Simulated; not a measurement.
# Os2P4, PBE: a self-consistent calculation at fixed positions

Program: an electronic-structure code (development build), plane waves with its own PAW datasets. The cell is a known structure type with other elements put in, then strained and with its atoms displaced. It was generated, and needn't be a real material.

## Input

Lengths are in Å, energies in eV and positions fractional. Keys for the starting density, mixing and convergence are left out.

```yaml
crystal:
  lattice:
    - [5.253603, -0.10623, -0.040793]
    - [-0.121512, 6.087135, 0.018294]
    - [-0.02271, 0.008904, 2.930278]
  atoms:
    - { symbol: Os, position: [0.993686, 0.998044, 0.008998] }
    - { symbol: Os, position: [0.501306, 0.502514, 0.487373] }
    - { symbol: P, position: [0.165371, 0.371567, 0.993201] }
    - { symbol: P, position: [0.825639, 0.625156, 0.003606] }
    - { symbol: P, position: [0.67689, 0.137044, 0.502004] }
    - { symbol: P, position: [0.324445, 0.870736, 0.4922] }
kpoints:
  mp_grid: { grid: [4, 3, 6], shift: [0.0, 0.5, 0.5] }
magnetization:
  spin_polarized: false
scf:
  occupations: { method: fermi_dirac, width: 0.011 }
  lower_state_search: "off"
hamiltonian:
  pseudopotentials: { kind: paw }
  xc: pbe
basis:
  ecutwfc: 420
```

## Result

- Free energy: -25794.6368 eV per cell, -4299.1061 eV per atom (its zero depends on the PAW datasets)
- Energy extrapolated to zero smearing: -25794.6368 eV per cell
- Valence electrons: 52
- k-points at the start of the run: 36
- Spin: not polarised

Electrons near each atom are the smooth valence density's integral over a sphere (radii in Å: Os 1.40, P 1.39). The spheres may overlap, only waves up to 11 Å⁻¹ are summed, and the values aren't ionic charges.

| Atom | Electrons |
|---|---|
| Os 1 | 15.19 |
| Os 2 | 15.22 |
| P 3 | 4.82 |
| P 4 | 4.94 |
| P 5 | 4.81 |
| P 6 | 4.75 |

Long-wave Fourier components of the smooth valence density, as the integral over the cell of the density times exp(-iG·r), in electrons:

| h k l | d, Å | Re | Im |
|---|---|---|---|
| 0 1 0 | 6.083 | -0.22 | 0.21 |
| 1 0 0 | 5.250 | 0.23 | 0.75 |
| 1 -1 0 | 4.056 | 19.4 | 0.32 |
| 1 1 0 | 3.898 | 19.3 | 0.06 |
| 0 2 0 | 3.042 | 17.8 | -0.07 |
| 0 0 1 | 2.930 | 0.03 | -1.26 |
| 1 -2 0 | 2.679 | -4.34 | -0.16 |
| 0 1 1 | 2.646 | 12.4 | 0.13 |
| 0 1 -1 | 2.634 | 12.1 | -0.13 |
| 2 0 0 | 2.625 | 12.7 | 0.41 |
| 1 2 0 | 2.587 | 4.01 | 0.78 |
| 1 0 -1 | 2.575 | 17.5 | 0.06 |
| 1 0 1 | 2.542 | 17.2 | 0.46 |
| 2 -1 0 | 2.446 | 2.24 | 0.59 |

This state isn't known to be the ground state.
